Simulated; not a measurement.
# PrAg2In, r2SCAN: a self-consistent calculation at fixed positions

Program: an electronic-structure code (development build), plane waves with its own PAW datasets. The cell is a known structure type with other elements put in, at an estimated volume. It was generated, and needn't be a real material.

## Input

Lengths are in Å, energies in eV and positions fractional. Keys for the starting density, mixing and convergence are left out.

```yaml
crystal:
  lattice:
    - [0.0, 3.564145, 3.564145]
    - [3.564145, 0.0, 3.564145]
    - [3.564145, 3.564145, 0.0]
  atoms:
    - { symbol: Pr, position: [0.5, 0.5, 0.5] }
    - { symbol: Ag, position: [0.25, 0.25, 0.25] }
    - { symbol: Ag, position: [0.75, 0.75, 0.75] }
    - { symbol: In, position: [0.0, 0.0, 0.0] }
kpoints:
  mp_grid: { grid: [5, 5, 5], shift: [0.0, 0.0, 0.0] }
magnetization:
  spin_polarized: false
scf:
  occupations: { method: fermi_dirac }
  lower_state_search: standard
hamiltonian:
  pseudopotentials: { kind: paw }
  xc: r2scan
basis:
  ecutwfc: 500
```

## Result

- Free energy: -27768.4511 eV per cell, -6942.1128 eV per atom (its zero depends on the PAW datasets)
- Energy extrapolated to zero smearing: -27768.2695 eV per cell
- Valence electrons: 64
- k-points at the start of the run: 63 (the crystal's symmetry wasn't imposed)
- Spin: not polarised

Electrons near each atom are the smooth valence density's integral over a sphere (radii in Å: Pr 1.40, Ag 1.40, In 1.40). The spheres may overlap, only waves up to 11 Å⁻¹ are summed, and the values aren't ionic charges.

| Atom | Electrons |
|---|---|
| Pr 1 | 10.39 |
| Ag 2 | 18.12 |
| Ag 3 | 18.12 |
| In 4 | 11.44 |

Long-wave Fourier components of the smooth valence density, as its integral over the cell times exp(-iG·r), in electrons:

| h k l | d, Å | Re | Im |
|---|---|---|---|
| 0 0 1 | 4.115 | 1.58 | 0.00 |
| 0 1 0 | 4.115 | 1.58 | 0.00 |
| 1 0 0 | 4.115 | 1.58 | 0.00 |
| 1 1 1 | 4.115 | 1.58 | 0.00 |
| 0 1 1 | 3.564 | -12.7 | 0.00 |
| 1 0 1 | 3.564 | -12.7 | 0.00 |
| 1 1 0 | 3.564 | -12.7 | 0.00 |
| 0 1 -1 | 2.520 | 32.3 | 0.00 |
| 1 0 -1 | 2.520 | 32.3 | 0.00 |
| 1 1 2 | 2.520 | 32.3 | 0.00 |
| 1 2 1 | 2.520 | 32.3 | 0.00 |
| 1 -1 0 | 2.520 | 32.3 | 0.00 |
| 2 1 1 | 2.520 | 32.3 | 0.00 |
| 0 1 2 | 2.149 | 2.25 | 0.00 |

This state isn't known to be the ground state.
